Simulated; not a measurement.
# NGeCAsOH4, PBE: a self-consistent calculation at fixed positions

Program: an electronic-structure code (development build), plane waves with its own PAW datasets. The system is an isolated atom, molecule or cluster in a periodic box.

## Input

Lengths are in Å, energies in eV and positions fractional. Keys for the starting density, mixing and convergence are left out.

```yaml
crystal:
  lattice:
    - [13.958067, 0.0, 0.0]
    - [0.0, 15.474453, 0.0]
    - [0.0, 0.0, 15.131077]
  atoms:
    - { symbol: "N", position: [0.405164925, 0.634538355, 0.625825894] }
    - { symbol: Ge, position: [0.455190709, 0.573067962, 0.564761943] }
    - { symbol: C, position: [0.521425, 0.492952383, 0.485056374] }
    - { symbol: As, position: [0.525096898, 0.382289612, 0.531629604] }
    - { symbol: O, position: [0.468224061, 0.495621675, 0.402508495] }
    - { symbol: H, position: [0.594835075, 0.516516572, 0.4696917] }
    - { symbol: H, position: [0.42216977, 0.365461645, 0.543375441] }
    - { symbol: H, position: [0.54435496, 0.408675644, 0.626244785] }
    - { symbol: H, position: [0.484714384, 0.546676619, 0.373755215] }
kpoints:
  mp_grid: { grid: [1, 1, 1], shift: [0.0, 0.0, 0.0] }
magnetization:
  spin_polarized: false
scf:
  occupations: { method: fermi_dirac }
  lower_state_search: "off"
hamiltonian:
  pseudopotentials: { kind: paw }
  xc: pbe
basis:
  ecutwfc: 420
```

## Result

- Free energy: -10410.1493 eV per cell, -1156.6833 eV per atom (its zero depends on the PAW datasets)
- Energy extrapolated to zero smearing: -10410.1493 eV per cell
- Valence electrons: 48
- k-points at the start of the run: 1
- Spin: not polarised

Electrons near each atom are the smooth valence density's integral over a sphere (radii in Å: N 1.02, Ge 1.40, C 1.06, As 1.40, O 0.95, H 0.66). The spheres may overlap, only waves up to 11 Å⁻¹ are summed, and the values aren't ionic charges.

| Atom | Electrons |
|---|---|
| N 1 | 4.96 |
| Ge 2 | 14.24 |
| C 3 | 4.44 |
| As 4 | 14.71 |
| O 5 | 5.96 |
| H 6 | 0.85 |
| H 7 | 0.73 |
| H 8 | 0.70 |
| H 9 | 1.16 |

Long-wave Fourier components of the smooth valence density, as its integral over the cell times exp(-iG·r), in electrons:

| h k l | d, Å | Re | Im |
|---|---|---|---|
| 0 1 0 | 15.475 | -39.6 | -1.22 |
| 0 0 1 | 15.131 | -42.4 | 8.35 |
| 1 0 0 | 13.958 | -44.8 | -4.89 |
| 0 1 1 | 10.819 | 32.4 | -2.96 |
| 0 1 -1 | 10.819 | 37.7 | 7.98 |
| 1 1 0 | 10.365 | 42.3 | 5.83 |
| 1 -1 0 | 10.365 | 31.9 | 2.04 |
| 1 0 1 | 10.259 | 42.3 | -3.82 |
| 1 0 -1 | 10.259 | 37.4 | 10.8 |
| 1 1 1 | 8.551 | -36.8 | 1.45 |
| 1 1 -1 | 8.551 | -37.7 | -13.1 |
| 1 -1 1 | 8.551 | -32.5 | 2.33 |
| 1 -1 -1 | 8.551 | -25.0 | -2.24 |
| 0 2 0 | 7.737 | 19.7 | 0.54 |

This state isn't known to be the ground state.
